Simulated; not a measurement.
# Pb3Th, a composed functional: a self-consistent calculation at fixed positions

Program: an electronic-structure code (development build), plane waves with its own PAW datasets. The cell is a known structure type with other elements put in, at an estimated volume, with no exact symmetry. It was generated, and needn't be a real material.

## Input

Lengths are in Å, energies in eV and positions fractional. Keys for the starting density, mixing and convergence are left out.

```yaml
crystal:
  lattice:
    - [4.86877908, -0.0608035, -0.06562756]
    - [-0.0608035, 4.7387032, -0.03735567]
    - [-0.06562756, -0.03735567, 4.76050864]
  atoms:
    - { symbol: Pb, position: [0.977714, 0.493192, 0.471716] }
    - { symbol: Pb, position: [0.435349, 0.981443, 0.505719] }
    - { symbol: Pb, position: [0.459281, 0.493826, 0.030688] }
    - { symbol: Th, position: [0.055917, 0.035971, 0.006288] }
kpoints:
  mp_grid: { grid: [4, 4, 4], shift: [0.0, 0.0, 0.0] }
magnetization:
  spin_polarized: false
scf:
  occupations: { method: fermi_dirac }
  lower_state_search: "off"
hamiltonian:
  pseudopotentials: { kind: paw }
  xc: { exchange: rpbe, correlation: pbe }
basis:
  ecutwfc: 420
```

## Result

- Free energy: -49015.9757 eV per cell, -12253.9939 eV per atom (its zero depends on the PAW datasets)
- Energy extrapolated to zero smearing: -49015.9280 eV per cell
- Valence electrons: 54
- k-points at the start of the run: 36
- Spin: not polarised

Electrons near each atom are the smooth valence density's integral over a sphere (radii in Å: Pb 1.40, Th 1.40). The spheres may overlap, only waves up to 11 Å⁻¹ are summed, and the values aren't ionic charges.

| Atom | Electrons |
|---|---|
| Pb 1 | 12.17 |
| Pb 2 | 12.20 |
| Pb 3 | 12.20 |
| Th 4 | 8.68 |

Long-wave Fourier components of the smooth valence density, as its integral over the cell times exp(-iG·r), in electrons:

| h k l | d, Å | Re | Im |
|---|---|---|---|
| 1 0 0 | 4.866 | -2.57 | -8.11 |
| 0 0 1 | 4.759 | -3.28 | -3.83 |
| 0 1 0 | 4.737 | -3.50 | -1.30 |
| 1 0 -1 | 3.450 | -3.92 | -1.30 |
| 1 -1 0 | 3.439 | -3.54 | -2.11 |
| 0 1 -1 | 3.385 | -3.54 | -5.22 |
| 1 0 1 | 3.356 | -4.28 | -2.01 |
| 1 1 0 | 3.352 | -3.70 | -5.91 |
| 0 1 1 | 3.330 | -4.02 | 1.16 |
| 1 -1 -1 | 2.797 | 23.0 | 4.13 |
| 1 1 -1 | 2.780 | 21.5 | 5.22 |
| 1 -1 1 | 2.777 | 23.3 | 3.19 |
| 1 1 1 | 2.702 | 21.0 | 4.37 |
| 2 0 0 | 2.433 | 16.3 | 7.16 |

This state isn't known to be the ground state.
